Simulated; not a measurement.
# SeCd, a composed functional: a self-consistent calculation at fixed positions

Program: an electronic-structure code (development build), plane waves with its own PAW datasets. The cell is a known structure type with other elements put in, at an estimated volume. It was generated, and needn't be a real material.

## Input

Lengths are in Å, energies in eV and positions fractional. Keys for the starting density, mixing and convergence are left out.

```yaml
crystal:
  lattice:
    - [3.7408, 0.0, 0.0]
    - [0.0, 3.7408, 0.0]
    - [0.0, 0.0, 3.7408]
  atoms:
    - { symbol: Se, position: [0.5, 0.5, 0.5] }
    - { symbol: Cd, position: [0.0, 0.0, 0.0] }
kpoints:
  mp_grid: { grid: [5, 5, 5], shift: [0.5, 0.5, 0.5] }
magnetization:
  spin_polarized: false
scf:
  occupations: { method: gaussian, width: 0.1003 }
  lower_state_search: "off"
hamiltonian:
  pseudopotentials: { kind: paw }
  xc: { exchange: r2scan, correlation: pbe }
basis:
  ecutwfc: 500
```

## Result

- Free energy: -13745.5328 eV per cell, -6872.7664 eV per atom (its zero depends on the PAW datasets)
- Energy extrapolated to zero smearing: -13745.5292 eV per cell
- Valence electrons: 36
- k-points at the start of the run: 10
- Spin: not polarised

Electrons near each atom are the smooth valence density's integral over a sphere (radii in Å: Se 1.40, Cd 1.40). The spheres may overlap, only waves up to 11 Å⁻¹ are summed, and the values aren't ionic charges.

| Atom | Electrons |
|---|---|
| Se 1 | 14.89 |
| Cd 2 | 18.35 |

Long-wave Fourier components of the smooth valence density, as its integral over the cell times exp(-iG·r), in electrons:

| h k l | d, Å | Re | Im |
|---|---|---|---|
| 0 0 1 | 3.741 | 2.76 | 0.00 |
| 0 1 0 | 3.741 | 2.76 | 0.00 |
| 1 0 0 | 3.741 | 2.76 | 0.00 |
| 0 1 1 | 2.645 | 22.2 | 0.00 |
| 0 1 -1 | 2.645 | 22.2 | 0.00 |
| 1 0 1 | 2.645 | 22.2 | 0.00 |
| 1 0 -1 | 2.645 | 22.2 | 0.00 |
| 1 1 0 | 2.645 | 22.2 | 0.00 |
| 1 -1 0 | 2.645 | 22.2 | 0.00 |
| 1 1 1 | 2.160 | 1.91 | 0.00 |
| 1 1 -1 | 2.160 | 1.91 | 0.00 |
| 1 -1 1 | 2.160 | 1.91 | 0.00 |
| 1 -1 -1 | 2.160 | 1.91 | 0.00 |
| 0 0 2 | 1.870 | 15.8 | 0.00 |

This state isn't known to be the ground state.
